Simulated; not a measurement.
# Cu2Si2Pt, revPBE: a self-consistent calculation at fixed positions

Program: an electronic-structure code (development build), plane waves with its own PAW datasets. The cell is a known structure type with other elements put in, at an estimated volume. It was generated, and needn't be a real material.

## Input

Lengths are in Å, energies in eV and positions fractional. Keys for the starting density, mixing and convergence are left out.

```yaml
crystal:
  lattice:
    - [0.0, 3.966634, 0.0]
    - [3.966634, 0.0, 0.0]
    - [1.983317, 1.983317, -4.722183]
  atoms:
    - { symbol: Cu, position: [0.75, 0.25, 0.5] }
    - { symbol: Cu, position: [0.25, 0.75, 0.5] }
    - { symbol: Si, position: [0.379, 0.379, 0.242] }
    - { symbol: Si, position: [0.621, 0.621, 0.758] }
    - { symbol: Pt, position: [0.0, 0.0, 0.0] }
kpoints:
  mp_grid: { grid: [5, 5, 4], shift: [0.5, 0.5, 0.5] }
magnetization:
  spin_polarized: false
scf:
  occupations: { method: fermi_dirac }
  lower_state_search: "off"
hamiltonian:
  pseudopotentials: { kind: paw }
  xc: revpbe
basis:
  ecutwfc: 420
```

## Result

- Free energy: -27065.4045 eV per cell, -5413.0809 eV per atom (its zero depends on the PAW datasets)
- Energy extrapolated to zero smearing: -27065.3676 eV per cell
- Valence electrons: 64
- k-points at the start of the run: 30
- Spin: not polarised

Electrons near each atom are the smooth valence density's integral over a sphere (radii in Å: Cu 1.40, Si 1.40, Pt 1.40). The spheres may overlap, only waves up to 11 Å⁻¹ are summed, and the values aren't ionic charges.

| Atom | Electrons |
|---|---|
| Cu 1 | 18.85 |
| Cu 2 | 18.85 |
| Si 3 | 3.56 |
| Si 4 | 3.56 |
| Pt 5 | 16.71 |

Long-wave Fourier components of the smooth valence density, as its integral over the cell times exp(-iG·r), in electrons:

| h k l | d, Å | Re | Im |
|---|---|---|---|
| 0 0 1 | 4.722 | -18.9 | 0.00 |
| 0 1 0 | 3.657 | 10.3 | 0.00 |
| 0 1 1 | 3.657 | 10.3 | 0.00 |
| 1 0 0 | 3.657 | 10.3 | 0.00 |
| 1 0 1 | 3.657 | 10.3 | 0.00 |
| 1 1 1 | 2.805 | -16.3 | 0.00 |
| 1 -1 0 | 2.805 | -16.2 | 0.00 |
| 0 1 2 | 2.466 | 9.33 | 0.00 |
| 0 1 -1 | 2.466 | 9.33 | 0.00 |
| 1 0 2 | 2.466 | 9.33 | 0.00 |
| 1 0 -1 | 2.466 | 9.33 | 0.00 |
| 1 1 0 | 2.412 | 34.4 | 0.00 |
| 1 1 2 | 2.412 | 34.4 | 0.00 |
| 1 -1 1 | 2.412 | 34.4 | 0.00 |

This state isn't known to be the ground state.
